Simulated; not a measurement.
# Si2SrPd2, PBE: a self-consistent calculation at fixed positions

Program: an electronic-structure code (development build), plane waves with its own PAW datasets. The cell is strained, with displaced atoms. It was generated, and needn't be a real material.

## Input

Lengths are in Å, energies in eV and positions fractional. Keys for the starting density, mixing and convergence are left out.

```yaml
crystal:
  lattice:
    - [0.034524, 4.219957, -0.085381]
    - [4.336647, 0.034524, 0.035438]
    - [2.144983, 2.225061, -4.910908]
  atoms:
    - { symbol: Si, position: [0.411451, 0.401622, 0.204844] }
    - { symbol: Si, position: [0.669102, 0.568218, 0.753376] }
    - { symbol: Sr, position: [0.007794, 0.04446, 0.046684] }
    - { symbol: Pd, position: [0.751374, 0.226829, 0.539355] }
    - { symbol: Pd, position: [0.165017, 0.738649, 0.561364] }
kpoints:
  mp_grid: { grid: [5, 5, 4], shift: [0.0, 0.5, 0.0] }
magnetization:
  spin_polarized: false
scf:
  occupations: { method: fermi_dirac }
  lower_state_search: "off"
hamiltonian:
  pseudopotentials: { kind: paw }
  xc: pbe
basis:
  ecutwfc: 420
```

## Result

- Free energy: -18762.4015 eV per cell, -3752.4803 eV per atom (its zero depends on the PAW datasets)
- Energy extrapolated to zero smearing: -18762.3580 eV per cell
- Valence electrons: 54
- k-points at the start of the run: 51
- Spin: not polarised

Electrons near each atom are the smooth valence density's integral over a sphere (radii in Å: Si 1.40, Sr 1.40, Pd 1.40). The spheres may overlap, only waves up to 11 Å⁻¹ are summed, and the values aren't ionic charges.

| Atom | Electrons |
|---|---|
| Si 1 | 3.45 |
| Si 2 | 4.84 |
| Sr 3 | 8.21 |
| Pd 4 | 17.52 |
| Pd 5 | 17.68 |

Long-wave Fourier components of the smooth valence density, as its integral over the cell times exp(-iG·r), in electrons:

| h k l | d, Å | Re | Im |
|---|---|---|---|
| 0 0 1 | 4.882 | -21.0 | 7.45 |
| 0 1 0 | 3.988 | 3.52 | -1.95 |
| 0 1 1 | 3.938 | -0.10 | -3.27 |
| 1 0 1 | 3.930 | -3.00 | -1.36 |
| 1 0 0 | 3.816 | 10.6 | 2.28 |
| 1 1 1 | 3.048 | -17.1 | -4.12 |
| 1 -1 0 | 2.998 | -15.5 | -3.20 |
| 1 0 2 | 2.629 | 6.21 | -3.35 |
| 0 1 -1 | 2.624 | 4.96 | 0.35 |
| 1 1 2 | 2.606 | 22.2 | -8.23 |
| 1 -1 1 | 2.602 | 24.0 | -3.50 |
| 0 1 2 | 2.582 | 6.24 | -4.36 |
| 1 1 0 | 2.566 | 22.1 | 5.93 |
| 1 0 -1 | 2.528 | -1.49 | -3.08 |

This state isn't known to be the ground state.
